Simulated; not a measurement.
# Cl2, r2SCAN: a self-consistent calculation at fixed positions

Program: an electronic-structure code (development build), plane waves with its own PAW datasets. The system is an isolated atom, molecule or cluster in a periodic box.

## Input

Lengths are in Å, energies in eV and positions fractional. Keys for the starting density, mixing and convergence are left out.

```yaml
crystal:
  lattice:
    - [11.4901, 0.0, 0.0]
    - [0.0, 11.387342, 0.0]
    - [0.0, 0.0, 12.387864]
  atoms:
    - { symbol: Cl, position: [0.315358, 0.044859, 0.368457] }
    - { symbol: Cl, position: [0.417166, 0.01791, 0.509302] }
kpoints:
  mp_grid: { grid: [1, 1, 1], shift: [0.0, 0.0, 0.0] }
magnetization:
  spin_polarized: false
scf:
  occupations: { method: fermi_dirac }
  lower_state_search: "off"
hamiltonian:
  pseudopotentials: { kind: paw }
  xc: r2scan
basis:
  ecutwfc: 500
```

## Result

- Free energy: -2166.8932 eV per cell, -1083.4466 eV per atom (its zero depends on the PAW datasets)
- Energy extrapolated to zero smearing: -2166.8932 eV per cell
- Valence electrons: 14
- k-points at the start of the run: 1
- Spin: not polarised

Electrons near each atom are the smooth valence density's integral over a sphere (radii in Å: Cl 1.28). The spheres may overlap, only waves up to 11 Å⁻¹ are summed, and the values aren't ionic charges.

| Atom | Electrons |
|---|---|
| Cl 1 | 6.08 |
| Cl 2 | 6.08 |

Long-wave Fourier components of the smooth valence density, as its integral over the cell times exp(-iG·r), in electrons:

| h k l | d, Å | Re | Im |
|---|---|---|---|
| 0 0 1 | 12.388 | -11.3 | -4.55 |
| 1 0 0 | 11.490 | -8.43 | -9.41 |
| 0 1 0 | 11.387 | 13.0 | -2.59 |
| 1 0 1 | 8.424 | 3.16 | 8.75 |
| 1 0 -1 | 8.424 | 11.3 | 5.55 |
| 0 1 1 | 8.383 | -11.7 | -2.21 |
| 0 1 -1 | 8.383 | -9.22 | 6.06 |
| 1 1 0 | 8.088 | -9.81 | -7.35 |
| 1 -1 0 | 8.088 | -5.91 | -10.0 |
| 1 1 1 | 6.772 | 4.91 | 8.11 |
| 1 1 -1 | 6.772 | 11.4 | 3.02 |
| 1 -1 1 | 6.772 | 1.21 | 8.02 |
| 1 -1 -1 | 6.772 | 9.54 | 7.31 |
| 0 0 2 | 6.194 | 5.43 | 5.24 |

This state isn't known to be the ground state.
